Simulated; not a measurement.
# P4S4Zr4, a composed functional: a self-consistent calculation at fixed positions

Program: an electronic-structure code (development build), plane waves with its own PAW datasets. The cell is a known structure type with other elements put in, then strained and with its atoms displaced. It was generated, and needn't be a real material.

## Input

Lengths are in Å, energies in eV and positions fractional. Keys for the starting density, mixing and convergence are left out.

```yaml
crystal:
  lattice:
    - [6.995536, -0.150132, -0.051228]
    - [-0.080456, 3.689634, -0.116966]
    - [-0.061362, -0.261437, 8.423061]
  atoms:
    - { symbol: P, position: [0.761261, 0.235537, 0.622185] }
    - { symbol: P, position: [0.736381, 0.730645, 0.119217] }
    - { symbol: P, position: [0.253431, 0.262024, 0.881852] }
    - { symbol: P, position: [0.238347, 0.7434, 0.389399] }
    - { symbol: S, position: [0.130939, 0.26397, 0.543582] }
    - { symbol: S, position: [0.385104, 0.723531, 0.031925] }
    - { symbol: S, position: [0.634792, 0.250351, 0.95941] }
    - { symbol: S, position: [0.870204, 0.753242, 0.464853] }
    - { symbol: Zr, position: [0.034759, 0.230839, 0.174977] }
    - { symbol: Zr, position: [0.488218, 0.745995, 0.695769] }
    - { symbol: Zr, position: [0.520726, 0.243948, 0.330608] }
    - { symbol: Zr, position: [0.944179, 0.721791, 0.836124] }
kpoints:
  mp_grid: { grid: [3, 5, 2], shift: [0.0, 0.5, 0.0] }
magnetization:
  spin_polarized: false
scf:
  occupations: { method: fermi_dirac }
  lower_state_search: "off"
hamiltonian:
  pseudopotentials: { kind: paw }
  xc: { exchange: { rpbe: 0.38, b88: 0.62 }, correlation: pbe }
basis:
  ecutwfc: 420
```

## Result

- Free energy: -23439.3509 eV per cell, -1953.2792 eV per atom (its zero depends on the PAW datasets)
- Energy extrapolated to zero smearing: -23439.2103 eV per cell
- Valence electrons: 92
- k-points at the start of the run: 16
- Spin: not polarised

Electrons near each atom are the smooth valence density's integral over a sphere (radii in Å: P 1.39, S 1.32, Zr 1.40). The spheres may overlap, only waves up to 11 Å⁻¹ are summed, and the values aren't ionic charges.

| Atom | Electrons |
|---|---|
| P 1 | 4.73 |
| P 2 | 4.73 |
| P 3 | 4.66 |
| P 4 | 4.66 |
| S 5 | 5.32 |
| S 6 | 5.41 |
| S 7 | 5.43 |
| S 8 | 5.32 |
| Zr 9 | 9.85 |
| Zr 10 | 9.90 |
| Zr 11 | 9.85 |
| Zr 12 | 9.91 |

Long-wave Fourier components of the smooth valence density, as its integral over the cell times exp(-iG·r), in electrons:

| h k l | d, Å | Re | Im |
|---|---|---|---|
| 0 0 1 | 8.410 | 1.59 | 1.16 |
| 1 0 0 | 6.990 | -0.82 | 2.32 |
| 1 0 -1 | 5.420 | 5.77 | 1.92 |
| 1 0 1 | 5.332 | 0.53 | -0.19 |
| 0 0 2 | 4.205 | -4.20 | 2.36 |
| 0 1 0 | 3.682 | -1.52 | -0.05 |
| 1 0 -2 | 3.630 | 0.92 | 0.92 |
| 1 0 2 | 3.577 | 2.71 | -1.87 |
| 2 0 0 | 3.495 | 15.0 | 0.50 |
| 0 1 -1 | 3.454 | 13.9 | 3.12 |
| 1 -1 0 | 3.318 | 2.35 | 0.91 |
| 0 1 1 | 3.297 | -15.4 | -0.59 |
| 2 0 -1 | 3.247 | 6.54 | 1.93 |
| 2 0 1 | 3.208 | -5.53 | 0.52 |

This state isn't known to be the ground state.
